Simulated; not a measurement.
# Co2Sc4, PBEsol: a self-consistent calculation at fixed positions

Program: an electronic-structure code (development build), plane waves with its own PAW datasets. The cell is strained, with displaced atoms. It was generated, and needn't be a real material.

## Input

Lengths are in Å, energies in eV and positions fractional. Keys for the starting density, mixing and convergence are left out.

```yaml
crystal:
  lattice:
    - [-3.164816, 3.045766, 2.779844]
    - [3.092614, -3.187346, 2.858595]
    - [3.116512, 3.139042, -2.940552]
  atoms:
    - { symbol: Co, position: [0.258518, 0.250473, 0.990416] }
    - { symbol: Co, position: [0.747996, 0.731159, 0.004304] }
    - { symbol: Sc, position: [0.672822, 0.17642, 0.859508] }
    - { symbol: Sc, position: [0.204721, 0.349594, 0.49779] }
    - { symbol: Sc, position: [0.33998, 0.842781, 0.159932] }
    - { symbol: Sc, position: [0.842872, 0.670201, 0.512189] }
kpoints:
  mp_grid: { grid: [5, 5, 4], shift: [0.0, 0.0, 0.0] }
magnetization:
  spin_polarized: false
scf:
  occupations: { method: gaussian, width: 0.0176 }
  lower_state_search: "off"
hamiltonian:
  pseudopotentials: { kind: paw }
  xc: pbesol
basis:
  ecutwfc: 420
```

## Result

- Free energy: -18632.8342 eV per cell, -3105.4724 eV per atom (its zero depends on the PAW datasets)
- Energy extrapolated to zero smearing: -18632.8339 eV per cell
- Valence electrons: 78
- k-points at the start of the run: 51
- Spin: not polarised

Electrons near each atom are the smooth valence density's integral over a sphere (radii in Å: Co 1.39, Sc 1.40). The spheres may overlap, only waves up to 11 Å⁻¹ are summed, and the values aren't ionic charges.

| Atom | Electrons |
|---|---|
| Co 1 | 16.76 |
| Co 2 | 16.77 |
| Sc 3 | 9.68 |
| Sc 4 | 9.68 |
| Sc 5 | 9.64 |
| Sc 6 | 9.68 |

Long-wave Fourier components of the smooth valence density, as its integral over the cell times exp(-iG·r), in electrons:

| h k l | d, Å | Re | Im |
|---|---|---|---|
| 1 -1 0 | 4.415 | 21.8 | -3.44 |
| 0 0 1 | 4.343 | 22.6 | 0.43 |
| 0 1 -1 | 4.273 | -0.37 | -0.42 |
| 1 0 -1 | 4.227 | -1.75 | 0.94 |
| 0 1 0 | 4.117 | -2.31 | -0.06 |
| 1 0 0 | 4.059 | -2.29 | -0.65 |
| 1 -1 -1 | 3.103 | 10.4 | -2.66 |
| 1 -1 1 | 3.089 | 11.5 | -0.51 |
| 1 1 -1 | 2.816 | -0.78 | -3.09 |
| 1 -2 1 | 2.530 | 12.2 | -0.18 |
| 0 1 -2 | 2.527 | -20.3 | -0.73 |
| 1 0 -2 | 2.522 | 11.4 | 0.69 |
| 2 -1 -1 | 2.502 | -15.6 | 2.08 |
| 1 -2 0 | 2.501 | -17.9 | 0.12 |

This state isn't known to be the ground state.
